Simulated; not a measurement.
# Ba2S6Ti2, r2SCAN: a self-consistent calculation at fixed positions

Program: an electronic-structure code (development build), plane waves with its own PAW datasets. The cell matches entry 2310546 of the Crystallography Open Database, at 0.999 times its volume per atom.

## Input

Lengths are in Å, energies in eV and positions fractional. Keys for the starting density, mixing and convergence are left out.

```yaml
crystal:
  lattice:
    - [6.75500061, 0.0, 0.0]
    - [-3.37750031, 5.85000245, 0.0]
    - [0.0, 0.0, 5.77543556]
  atoms:
    - { symbol: Ba, position: [0.6667, 0.3333, 0.25] }
    - { symbol: Ba, position: [0.3334, 0.6667, 0.75] }
    - { symbol: S, position: [0.1667, 0.8333, 0.25] }
    - { symbol: S, position: [0.3334, 0.1667, 0.75] }
    - { symbol: S, position: [0.1667, 0.3334, 0.25] }
    - { symbol: S, position: [0.8333, 0.1667, 0.75] }
    - { symbol: S, position: [0.6666, 0.8333, 0.25] }
    - { symbol: S, position: [0.8333, 0.6666, 0.75] }
    - { symbol: Ti, position: [0.0, 0.0, 0.5] }
    - { symbol: Ti, position: [0.0, 0.0, 0.0] }
kpoints:
  mp_grid: { grid: [3, 3, 3], shift: [0.0, 0.0, 0.5] }
magnetization:
  spin_polarized: false
scf:
  occupations: { method: fermi_dirac, width: 0.0467 }
  lower_state_search: "off"
hamiltonian:
  pseudopotentials: { kind: paw }
  xc: r2scan
basis:
  ecutwfc: 500
```

## Result

- Free energy: -22391.9501 eV per cell, -2239.1950 eV per atom (its zero depends on the PAW datasets)
- Energy extrapolated to zero smearing: -22391.9456 eV per cell
- Valence electrons: 80
- k-points at the start of the run: 8
- Spin: not polarised

Electrons near each atom are the smooth valence density's integral over a sphere (radii in Å: Ba 1.40, S 1.32, Ti 1.40). The spheres may overlap, only waves up to 11 Å⁻¹ are summed, and the values aren't ionic charges.

| Atom | Electrons |
|---|---|
| Ba 1 | 7.29 |
| Ba 2 | 7.29 |
| S 3 | 5.41 |
| S 4 | 5.41 |
| S 5 | 5.41 |
| S 6 | 5.41 |
| S 7 | 5.41 |
| S 8 | 5.41 |
| Ti 9 | 11.09 |
| Ti 10 | 11.09 |

Long-wave Fourier components of the smooth valence density, as its integral over the cell times exp(-iG·r), in electrons:

| h k l | d, Å | Re | Im |
|---|---|---|---|
| 0 1 0 | 5.850 | 18.2 | 0.00 |
| 1 0 0 | 5.850 | 18.2 | 0.00 |
| 1 -1 0 | 5.850 | 18.2 | 0.00 |
| 0 1 1 | 4.110 | -2.32 | 0.00 |
| 0 1 -1 | 4.110 | 2.32 | 0.00 |
| 1 0 1 | 4.110 | 2.32 | 0.00 |
| 1 0 -1 | 4.110 | -2.32 | 0.00 |
| 1 -1 1 | 4.110 | -2.32 | 0.00 |
| 1 -1 -1 | 4.110 | 2.32 | 0.00 |
| 1 -2 0 | 3.377 | 17.4 | 0.00 |
| 1 1 0 | 3.377 | 17.4 | 0.00 |
| 2 -1 0 | 3.377 | 17.4 | -0.01 |
| 0 2 0 | 2.925 | 3.25 | 0.00 |
| 2 0 0 | 2.925 | 3.25 | 0.00 |

This state isn't known to be the ground state.
